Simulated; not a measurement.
# Al6Pd6, r2SCAN: a self-consistent calculation at fixed positions

Program: an electronic-structure code (development build), plane waves with its own PAW datasets. The cell is a slab in vacuum. It was generated, and needn't be a real material.

## Input

Lengths are in Å, energies in eV and positions fractional. Keys for the starting density, mixing and convergence are left out.

```yaml
crystal:
  lattice:
    - [4.310118, 0.0, 0.0]
    - [-2.030984, 3.780451, 0.0]
    - [0.0, 0.0, 21.670387]
  atoms:
    - { symbol: Al, position: [0.305652, 0.701073, 0.023224] }
    - { symbol: Al, position: [0.655264, 0.396894, 0.183561] }
    - { symbol: Al, position: [0.0341, 0.046152, 0.350807] }
    - { symbol: Al, position: [0.972284, 0.036888, 0.101911] }
    - { symbol: Al, position: [0.337177, 0.717988, 0.272489] }
    - { symbol: Al, position: [0.718461, 0.404172, 0.433294] }
    - { symbol: Pd, position: [0.292855, 0.698837, 0.142673] }
    - { symbol: Pd, position: [0.679549, 0.367188, 0.309975] }
    - { symbol: Pd, position: [0.044903, 0.080099, 0.475554] }
    - { symbol: Pd, position: [0.65118, 0.383733, 0.062801] }
    - { symbol: Pd, position: [0.993656, 0.04628, 0.22511] }
    - { symbol: Pd, position: [0.376882, 0.728303, 0.392411] }
kpoints:
  mp_grid: { grid: [5, 5, 1], shift: [0.5, 0.0, 0.0] }
magnetization:
  spin_polarized: false
scf:
  occupations: { method: cold, width: 0.2923 }
  lower_state_search: "off"
hamiltonian:
  pseudopotentials: { kind: paw }
  xc: r2scan
basis:
  ecutwfc: 500
```

## Result

- Free energy: -45163.7327 eV per cell, -3763.6444 eV per atom (its zero depends on the PAW datasets)
- Energy extrapolated to zero smearing: -45163.7431 eV per cell
- Valence electrons: 126
- k-points at the start of the run: 13
- Spin: not polarised

Electrons near each atom are the smooth valence density's integral over a sphere (radii in Å: Al 1.40, Pd 1.40). The spheres may overlap, only waves up to 11 Å⁻¹ are summed, and the values aren't ionic charges.

| Atom | Electrons |
|---|---|
| Al 1 | 1.90 |
| Al 2 | 2.23 |
| Al 3 | 2.22 |
| Al 4 | 2.20 |
| Al 5 | 2.21 |
| Al 6 | 2.10 |
| Pd 7 | 17.52 |
| Pd 8 | 17.52 |
| Pd 9 | 17.17 |
| Pd 10 | 17.45 |
| Pd 11 | 17.49 |
| Pd 12 | 17.44 |

Long-wave Fourier components of the smooth valence density, as its integral over the cell times exp(-iG·r), in electrons:

| h k l | d, Å | Re | Im |
|---|---|---|---|
| 0 0 1 | 21.670 | -6.12 | -80.1 |
| 0 0 2 | 10.835 | -0.49 | -0.53 |
| 0 0 3 | 7.223 | -7.21 | -26.2 |
| 0 0 4 | 5.418 | -2.31 | -0.07 |
| 0 0 5 | 4.334 | -8.23 | -12.8 |
| 1 0 0 | 3.797 | -0.10 | -2.42 |
| 0 1 0 | 3.780 | -0.67 | -3.03 |
| 1 0 1 | 3.740 | -11.0 | 9.43 |
| 1 0 -1 | 3.740 | -10.1 | 6.06 |
| 0 1 1 | 3.724 | -15.7 | 1.75 |
| 0 1 -1 | 3.724 | -17.2 | -2.47 |
| 1 -1 0 | 3.691 | 0.05 | -0.37 |
| 1 -1 1 | 3.639 | -10.6 | -8.46 |
| 1 -1 -1 | 3.639 | -11.6 | -16.8 |

This state isn't known to be the ground state.
